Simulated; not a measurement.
# Eu2Ce2Se6, PBE: a self-consistent calculation at fixed positions

Program: an electronic-structure code (development build), plane waves with its own PAW datasets. The cell is a known structure type with other elements put in, at an estimated volume. It was generated, and needn't be a real material.

## Input

Lengths are in Å, energies in eV and positions fractional. Keys for the starting density, mixing and convergence are left out.

```yaml
crystal:
  lattice:
    - [4.08598241, 0.0, 0.0]
    - [2.04299121, -6.63411158, 0.0]
    - [0.0, 0.0, -10.03875833]
  atoms:
    - { symbol: Eu, position: [0.0, 0.0, 0.0], spin: 7.0 }
    - { symbol: Eu, position: [0.0, 0.0, 0.5], spin: 7.0 }
    - { symbol: Ce, position: [0.74821, 0.50358, 0.75], spin: 1.0 }
    - { symbol: Ce, position: [0.25179, 0.49642, 0.25], spin: 1.0 }
    - { symbol: Se, position: [0.08601, 0.82798, 0.75] }
    - { symbol: Se, position: [0.91399, 0.17202, 0.25] }
    - { symbol: Se, position: [0.35619, 0.28762, 0.93755] }
    - { symbol: Se, position: [0.64381, 0.71238, 0.43755] }
    - { symbol: Se, position: [0.64381, 0.71238, 0.06245] }
    - { symbol: Se, position: [0.35619, 0.28762, 0.56245] }
kpoints:
  mp_grid: { grid: [5, 3, 2], shift: [0.0, 0.0, 0.0] }
magnetization:
  spin_polarized: true
scf:
  occupations: { method: fermi_dirac, width: 0.0543 }
hamiltonian:
  pseudopotentials: { kind: paw }
  xc: pbe
basis:
  ecutwfc: 420
```

## Result

- Free energy: -63515.7793 eV per cell, -6351.5779 eV per atom (its zero depends on the PAW datasets)
- Energy extrapolated to zero smearing: -63515.6895 eV per cell
- Valence electrons: 154
- k-points at the start of the run: 16
- Spin: collinear
- Total spin moment of the cell: about 14.0 μB

Electrons near each atom are the smooth valence density's integral over a sphere (radii in Å: Eu 1.40, Ce 1.40, Se 1.40). The spheres may overlap, only waves up to 11 Å⁻¹ are summed, and the values aren't ionic charges. The spin moments are the program's own, from other spheres that don't overlap.

| Atom | Electrons | Spin moment, μB |
|---|---|---|
| Eu 1 | 14.84 | 6.42 |
| Eu 2 | 14.84 | 6.42 |
| Ce 3 | 9.20 | 0.67 |
| Ce 4 | 9.20 | 0.67 |
| Se 5 | 15.16 | -0.08 |
| Se 6 | 15.16 | -0.08 |
| Se 7 | 15.07 | -0.09 |
| Se 8 | 15.07 | -0.09 |
| Se 9 | 15.07 | -0.09 |
| Se 10 | 15.07 | -0.09 |

Long-wave Fourier components of the smooth valence density, as its integral over the cell times exp(-iG·r), in electrons:

| h k l | d, Å | Re | Im |
|---|---|---|---|
| 0 1 0 | 6.634 | 10.5 | 0.00 |
| 0 1 1 | 5.535 | -4.37 | 0.00 |
| 0 1 -1 | 5.535 | 4.37 | 0.00 |
| 0 0 2 | 5.019 | 22.0 | 0.00 |
| 0 1 2 | 4.003 | 16.6 | 0.00 |
| 0 1 -2 | 4.003 | 16.6 | 0.00 |
| 1 0 0 | 3.905 | 13.6 | 0.00 |
| 1 1 0 | 3.905 | 13.6 | 0.00 |
| 1 0 1 | 3.639 | 15.4 | 0.00 |
| 1 0 -1 | 3.639 | -15.4 | 0.00 |
| 1 1 1 | 3.639 | -15.4 | 0.00 |
| 1 1 -1 | 3.639 | 15.4 | 0.00 |
| 0 2 0 | 3.317 | -22.8 | 0.00 |
| 0 2 1 | 3.150 | -26.1 | 0.00 |

This state isn't known to be the ground state. An open f shell has many self-consistent states, and a run often ends in a higher one.
